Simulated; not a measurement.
# Al2F10Mn2, a composed functional: a self-consistent calculation at fixed positions

Program: an electronic-structure code (development build), plane waves with its own PAW datasets. The cell matches entry 1533057 of the Crystallography Open Database, at 0.984 times its volume per atom.

## Input

Lengths are in Å, energies in eV and positions fractional. Keys for the starting density, mixing and convergence are left out.

```yaml
crystal:
  lattice:
    - [-9.487231, 0.0, 0.0]
    - [0.0, 0.0, 3.560198]
    - [0.0, 4.897758, 1.780099]
  atoms:
    - { symbol: Al, position: [0.75, 0.818, 0.408] }
    - { symbol: Al, position: [0.25, 0.226, 0.592] }
    - { symbol: F, position: [0.885, 0.721, 0.658] }
    - { symbol: F, position: [0.115, 0.379, 0.342] }
    - { symbol: F, position: [0.615, 0.721, 0.658] }
    - { symbol: F, position: [0.385, 0.379, 0.342] }
    - { symbol: F, position: [0.75, 0.286, 0.392] }
    - { symbol: F, position: [0.25, 0.678, 0.608] }
    - { symbol: F, position: [0.888, 0.938, 0.124] }
    - { symbol: F, position: [0.112, 0.062, 0.876] }
    - { symbol: F, position: [0.612, 0.938, 0.124] }
    - { symbol: F, position: [0.388, 0.062, 0.876] }
    - { symbol: Mn, position: [0.0, 0.499, 0.0] }
    - { symbol: Mn, position: [0.5, 0.499, 0.0] }
kpoints:
  mp_grid: { grid: [2, 5, 4], shift: [0.0, 0.5, 0.5] }
magnetization:
  spin_polarized: false
scf:
  occupations: { method: fermi_dirac }
  lower_state_search: "off"
hamiltonian:
  pseudopotentials: { kind: paw }
  xc: { exchange: { slater: 0.11, b88: 0.89 }, correlation: pbe }
basis:
  ecutwfc: 420
```

## Result

- Free energy: -16939.3163 eV per cell, -1209.9512 eV per atom (its zero depends on the PAW datasets)
- Energy extrapolated to zero smearing: -16939.0542 eV per cell
- Valence electrons: 106
- k-points at the start of the run: 20
- Spin: not polarised

Electrons near each atom are the smooth valence density's integral over a sphere (radii in Å: Al 1.40, F 0.96, Mn 1.40). The spheres may overlap, only waves up to 11 Å⁻¹ are summed, and the values aren't ionic charges.

| Atom | Electrons |
|---|---|
| Al 1 | 4.76 |
| Al 2 | 4.76 |
| F 3 | 6.77 |
| F 4 | 6.77 |
| F 5 | 6.77 |
| F 6 | 6.77 |
| F 7 | 6.85 |
| F 8 | 6.85 |
| F 9 | 6.73 |
| F 10 | 6.73 |
| F 11 | 6.73 |
| F 12 | 6.73 |
| Mn 13 | 14.28 |
| Mn 14 | 14.28 |

Long-wave Fourier components of the smooth valence density, as its integral over the cell times exp(-iG·r), in electrons:

| h k l | d, Å | Re | Im |
|---|---|---|---|
| 0 0 1 | 4.898 | 17.1 | 0.00 |
| 2 0 0 | 4.744 | 17.0 | 0.00 |
| 1 0 1 | 4.352 | 6.45 | 0.00 |
| 1 0 -1 | 4.352 | -6.45 | 0.00 |
| 2 0 1 | 3.407 | 33.1 | 0.00 |
| 2 0 -1 | 3.407 | 33.1 | 0.00 |
| 0 1 0 | 3.346 | -14.6 | 2.76 |
| 0 1 1 | 3.346 | -14.6 | 2.76 |
| 1 1 0 | 3.155 | -8.28 | 5.48 |
| 1 1 1 | 3.155 | 8.28 | -5.48 |
| 1 -1 0 | 3.155 | 8.28 | 5.48 |
| 1 -1 -1 | 3.155 | -8.28 | -5.48 |
| 2 1 0 | 2.734 | -14.3 | 0.67 |
| 2 1 1 | 2.734 | -14.3 | 0.67 |

This state isn't known to be the ground state.
